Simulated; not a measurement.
# Rh4Ba2B4, r2SCAN: a self-consistent calculation at fixed positions

Program: an electronic-structure code (development build), plane waves with its own PAW datasets. The cell matches entry 7209430 of the Crystallography Open Database, at 0.995 times its volume per atom.

## Input

Lengths are in Å, energies in eV and positions fractional. Keys for the starting density, mixing and convergence are left out.

```yaml
crystal:
  lattice:
    - [-1.95398217, 1.95398217, 5.6148913]
    - [1.95398217, -1.95398217, 5.6148913]
    - [3.90796435, 3.90796435, -11.2297826]
  atoms:
    - { symbol: Rh, position: [0.75, 0.25, 0.25] }
    - { symbol: Rh, position: [0.75, 0.25, 0.75] }
    - { symbol: Rh, position: [0.25, 0.75, 0.25] }
    - { symbol: Rh, position: [0.25, 0.75, 0.75] }
    - { symbol: Ba, position: [0.0, 0.0, 0.0] }
    - { symbol: Ba, position: [0.0, 0.0, 0.5] }
    - { symbol: B, position: [0.319, 0.319, 0.0] }
    - { symbol: B, position: [0.319, 0.319, 0.5] }
    - { symbol: B, position: [0.681, 0.681, 0.0] }
    - { symbol: B, position: [0.681, 0.681, 0.5] }
kpoints:
  mp_grid: { grid: [5, 5, 3], shift: [0.0, 0.0, 0.0] }
magnetization:
  spin_polarized: true
scf:
  occupations: { method: fermi_dirac, width: 0.0396 }
hamiltonian:
  pseudopotentials: { kind: paw }
  xc: r2scan
basis:
  ecutwfc: 500
```

## Result

- Free energy: -38222.0231 eV per cell, -3822.2023 eV per atom (its zero depends on the PAW datasets)
- Energy extrapolated to zero smearing: -38222.0187 eV per cell
- Valence electrons: 100
- k-points at the start of the run: 24
- Spin: collinear, with every site's spin moment under 0.01 μB

Electrons near each atom are the smooth valence density's integral over a sphere (radii in Å: Rh 1.40, Ba 1.40, B 1.15). The spheres may overlap, only waves up to 11 Å⁻¹ are summed, and the values aren't ionic charges.

| Atom | Electrons |
|---|---|
| Rh 1 | 16.76 |
| Rh 2 | 16.76 |
| Rh 3 | 16.76 |
| Rh 4 | 16.76 |
| Ba 5 | 7.39 |
| Ba 6 | 7.39 |
| B 7 | 3.01 |
| B 8 | 3.01 |
| B 9 | 3.01 |
| B 10 | 3.01 |

Long-wave Fourier components of the smooth valence density, as its integral over the cell times exp(-iG·r), in electrons:

| h k l | d, Å | Re | Im |
|---|---|---|---|
| 1 1 -2 | 5.615 | -51.3 | 0.00 |
| 0 1 -2 | 3.691 | 6.39 | 0.00 |
| 1 0 -2 | 3.691 | 6.39 | 0.00 |
| 0 1 0 | 3.691 | 6.39 | 0.00 |
| 1 0 0 | 3.691 | 6.39 | 0.00 |
| 2 2 -4 | 2.807 | 45.0 | 0.00 |
| 0 0 2 | 2.763 | -29.3 | 0.00 |
| 1 -1 0 | 2.763 | -29.3 | 0.00 |
| 1 2 -4 | 2.703 | 9.77 | 0.00 |
| 2 1 -4 | 2.703 | 9.77 | 0.00 |
| 1 2 -2 | 2.703 | 9.77 | 0.00 |
| 2 1 -2 | 2.703 | 9.77 | 0.00 |
| 1 1 -4 | 2.479 | 37.6 | 0.00 |
| 1 1 0 | 2.479 | 37.6 | 0.00 |

This state isn't known to be the ground state.
